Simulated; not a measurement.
# ThCl6Cs2, a composed functional: a self-consistent calculation at fixed positions

Program: an electronic-structure code (development build), plane waves with its own PAW datasets. The cell is a known structure type with other elements put in, at an estimated volume, with no exact symmetry. It was generated, and needn't be a real material.

## Input

Lengths are in Å, energies in eV and positions fractional. Keys for the starting density, mixing and convergence are left out.

```yaml
crystal:
  lattice:
    - [7.80209942, -0.01983263, -0.03882107]
    - [-3.91822566, 6.74402121, -0.10672932]
    - [-0.03078567, -0.11550554, 6.05080556]
  atoms:
    - { symbol: Th, position: [0.018072, 0.014139, 0.001681] }
    - { symbol: Cl, position: [0.178254, 0.828889, 0.257218] }
    - { symbol: Cl, position: [0.173283, 0.353005, 0.264311] }
    - { symbol: Cl, position: [0.641801, 0.828059, 0.260893] }
    - { symbol: Cl, position: [0.814928, 0.170572, 0.753739] }
    - { symbol: Cl, position: [0.368685, 0.187435, 0.752127] }
    - { symbol: Cl, position: [0.826642, 0.649775, 0.746602] }
    - { symbol: Cs, position: [0.327874, 0.665591, 0.746378] }
    - { symbol: Cs, position: [0.661913, 0.330355, 0.256834] }
kpoints:
  mp_grid: { grid: [3, 3, 3], shift: [0.5, 0.5, 0.0] }
magnetization:
  spin_polarized: false
scf:
  occupations: { method: fermi_dirac }
  lower_state_search: "off"
hamiltonian:
  pseudopotentials: { kind: paw }
  xc: { exchange: r2scan, correlation: pbe }
basis:
  ecutwfc: 500
```

## Result

- Free energy: -31136.8007 eV per cell, -3459.6445 eV per atom (its zero depends on the PAW datasets)
- Energy extrapolated to zero smearing: -31136.8007 eV per cell
- Valence electrons: 72
- k-points at the start of the run: 14
- Spin: not polarised

Electrons near each atom are the smooth valence density's integral over a sphere (radii in Å: Th 1.40, Cl 1.28, Cs 1.40). The spheres may overlap, only waves up to 11 Å⁻¹ are summed, and the values aren't ionic charges.

| Atom | Electrons |
|---|---|
| Th 1 | 8.27 |
| Cl 2 | 6.23 |
| Cl 3 | 6.25 |
| Cl 4 | 6.21 |
| Cl 5 | 6.22 |
| Cl 6 | 6.23 |
| Cl 7 | 6.23 |
| Cs 8 | 6.68 |
| Cs 9 | 6.68 |

Long-wave Fourier components of the smooth valence density, as its integral over the cell times exp(-iG·r), in electrons:

| h k l | d, Å | Re | Im |
|---|---|---|---|
| 1 -1 0 | 6.766 | 4.92 | -0.35 |
| 1 0 0 | 6.734 | 4.79 | -0.76 |
| 0 1 0 | 6.730 | 5.93 | -1.00 |
| 0 0 1 | 6.047 | 6.88 | -0.06 |
| 0 1 -1 | 4.585 | 5.86 | -0.32 |
| 1 0 -1 | 4.563 | 8.41 | -0.35 |
| 1 -1 1 | 4.532 | 8.06 | -0.69 |
| 1 -1 -1 | 4.486 | 4.82 | -0.32 |
| 1 0 1 | 4.439 | 4.68 | -0.72 |
| 0 1 1 | 4.416 | 7.94 | -1.50 |
| 2 -1 0 | 3.901 | 5.63 | -0.49 |
| 1 -2 0 | 3.899 | 5.34 | 0.71 |
| 1 1 0 | 3.881 | 5.38 | 0.28 |
| 2 -2 0 | 3.383 | -12.0 | -0.74 |

This state isn't known to be the ground state.
